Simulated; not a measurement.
# Ti2Sm2Ge2, PBE: a self-consistent calculation at fixed positions

Program: an electronic-structure code (development build), plane waves with its own PAW datasets. The cell matches entry 1521591 of the Crystallography Open Database, at 1.045 times its volume per atom.

## Input

Lengths are in Å, energies in eV and positions fractional. Keys for the starting density, mixing and convergence are left out.

```yaml
crystal:
  lattice:
    - [4.135504, 0.0, 0.0]
    - [0.0, 4.135504, 0.0]
    - [0.0, 0.0, 7.864053]
  atoms:
    - { symbol: Ti, position: [0.75, 0.25, 0.0] }
    - { symbol: Ti, position: [0.25, 0.75, 0.0] }
    - { symbol: Sm, position: [0.25, 0.25, 0.657] }
    - { symbol: Sm, position: [0.75, 0.75, 0.343] }
    - { symbol: Ge, position: [0.25, 0.25, 0.299] }
    - { symbol: Ge, position: [0.75, 0.75, 0.701] }
kpoints:
  mp_grid: { grid: [4, 4, 3], shift: [0.5, 0.5, 0.5] }
magnetization:
  spin_polarized: false
scf:
  occupations: { method: fermi_dirac }
  lower_state_search: "off"
hamiltonian:
  pseudopotentials: { kind: paw }
  xc: pbe
basis:
  ecutwfc: 420
```

## Result

- Free energy: -30071.7355 eV per cell, -5011.9559 eV per atom (its zero depends on the PAW datasets)
- Energy extrapolated to zero smearing: -30070.9158 eV per cell
- Valence electrons: 84
- k-points at the start of the run: 6
- Spin: not polarised

Electrons near each atom are the smooth valence density's integral over a sphere (radii in Å: Ti 1.40, Sm 1.40, Ge 1.40). The spheres may overlap, only waves up to 11 Å⁻¹ are summed, and the values aren't ionic charges.

| Atom | Electrons |
|---|---|
| Ti 1 | 10.70 |
| Ti 2 | 10.70 |
| Sm 3 | 13.77 |
| Sm 4 | 13.77 |
| Ge 5 | 13.04 |
| Ge 6 | 13.04 |

Long-wave Fourier components of the smooth valence density, as its integral over the cell times exp(-iG·r), in electrons:

| h k l | d, Å | Re | Im |
|---|---|---|---|
| 0 0 1 | 7.864 | -1.81 | 0.00 |
| 0 0 2 | 3.932 | -9.18 | 0.00 |
| 0 1 1 | 3.660 | -3.38 | 0.00 |
| 0 1 -1 | 3.660 | 3.38 | 0.00 |
| 1 0 1 | 3.660 | -3.38 | 0.00 |
| 1 0 -1 | 3.660 | 3.38 | 0.00 |
| 1 1 0 | 2.924 | -21.8 | 0.00 |
| 1 -1 0 | 2.924 | 21.8 | 0.00 |
| 0 1 2 | 2.850 | -4.11 | 0.00 |
| 0 1 -2 | 2.850 | 4.11 | 0.00 |
| 1 0 2 | 2.850 | -4.11 | 0.00 |
| 1 0 -2 | 2.850 | 4.11 | 0.00 |
| 1 1 1 | 2.741 | 27.6 | 0.00 |
| 1 1 -1 | 2.741 | 27.6 | 0.00 |

This state isn't known to be the ground state.
